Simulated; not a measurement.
# Mn2O4, PBEsol: a self-consistent calculation at fixed positions

Program: an electronic-structure code (development build), plane waves with its own PAW datasets. The cell is a known structure type with other elements put in, at an estimated volume. It was generated, and needn't be a real material.

## Input

Lengths are in Å, energies in eV and positions fractional. Keys for the starting density, mixing and convergence are left out.

```yaml
crystal:
  lattice:
    - [4.44256126, 0.0, 0.0]
    - [0.0, 4.44256126, 0.0]
    - [0.0, 0.0, 2.92032509]
  atoms:
    - { symbol: Mn, position: [0.0, 0.0, 0.0], spin: 3.0 }
    - { symbol: Mn, position: [0.5, 0.5, 0.5], spin: 3.0 }
    - { symbol: O, position: [0.304, 0.304, 0.0] }
    - { symbol: O, position: [0.696, 0.696, 0.0] }
    - { symbol: O, position: [0.804, 0.196, 0.5] }
    - { symbol: O, position: [0.196, 0.804, 0.5] }
kpoints:
  mp_grid: { grid: [4, 4, 6], shift: [0.0, 0.0, 0.5] }
magnetization:
  spin_polarized: true
scf:
  occupations: { method: fermi_dirac, width: 0.0121 }
hamiltonian:
  pseudopotentials: { kind: paw }
  xc: pbesol
basis:
  ecutwfc: 420
```

## Result

- Free energy: -9981.0004 eV per cell, -1663.5001 eV per atom (its zero depends on the PAW datasets)
- Energy extrapolated to zero smearing: -9980.9998 eV per cell
- Valence electrons: 54
- k-points at the start of the run: 48 (the crystal's symmetry wasn't imposed)
- Spin: collinear
- Total spin moment of the cell: about 0.0 μB

Electrons near each atom are the smooth valence density's integral over a sphere (radii in Å: Mn 1.40, O 0.95). The spheres may overlap, only waves up to 11 Å⁻¹ are summed, and the values aren't ionic charges. The spin moments are the program's own, from other spheres that don't overlap.

| Atom | Electrons | Spin moment, μB |
|---|---|---|
| Mn 1 | 15.69 | -2.26 |
| Mn 2 | 15.69 | 2.26 |
| O 3 | 5.67 | 0.04 |
| O 4 | 5.67 | 0.04 |
| O 5 | 5.67 | -0.04 |
| O 6 | 5.67 | -0.04 |

Long-wave Fourier components of the smooth valence density, as its integral over the cell times exp(-iG·r), in electrons:

| h k l | d, Å | Re | Im |
|---|---|---|---|
| 1 1 0 | 3.141 | 22.8 | 0.00 |
| 1 -1 0 | 3.141 | 22.8 | 0.00 |
| 0 1 1 | 2.440 | 12.7 | 0.00 |
| 0 1 -1 | 2.440 | 12.7 | 0.00 |
| 1 0 1 | 2.440 | 12.7 | 0.00 |
| 1 0 -1 | 2.440 | 12.7 | 0.00 |
| 0 2 0 | 2.221 | 5.89 | 0.00 |
| 2 0 0 | 2.221 | 5.89 | 0.00 |
| 1 1 1 | 2.139 | -11.6 | 0.00 |
| 1 1 -1 | 2.139 | -11.6 | 0.00 |
| 1 -1 1 | 2.139 | 11.6 | 0.00 |
| 1 -1 -1 | 2.139 | 11.6 | 0.00 |
| 1 2 0 | 1.987 | 7.03 | 0.00 |
| 1 -2 0 | 1.987 | -7.03 | 0.00 |

This state isn't known to be the ground state.
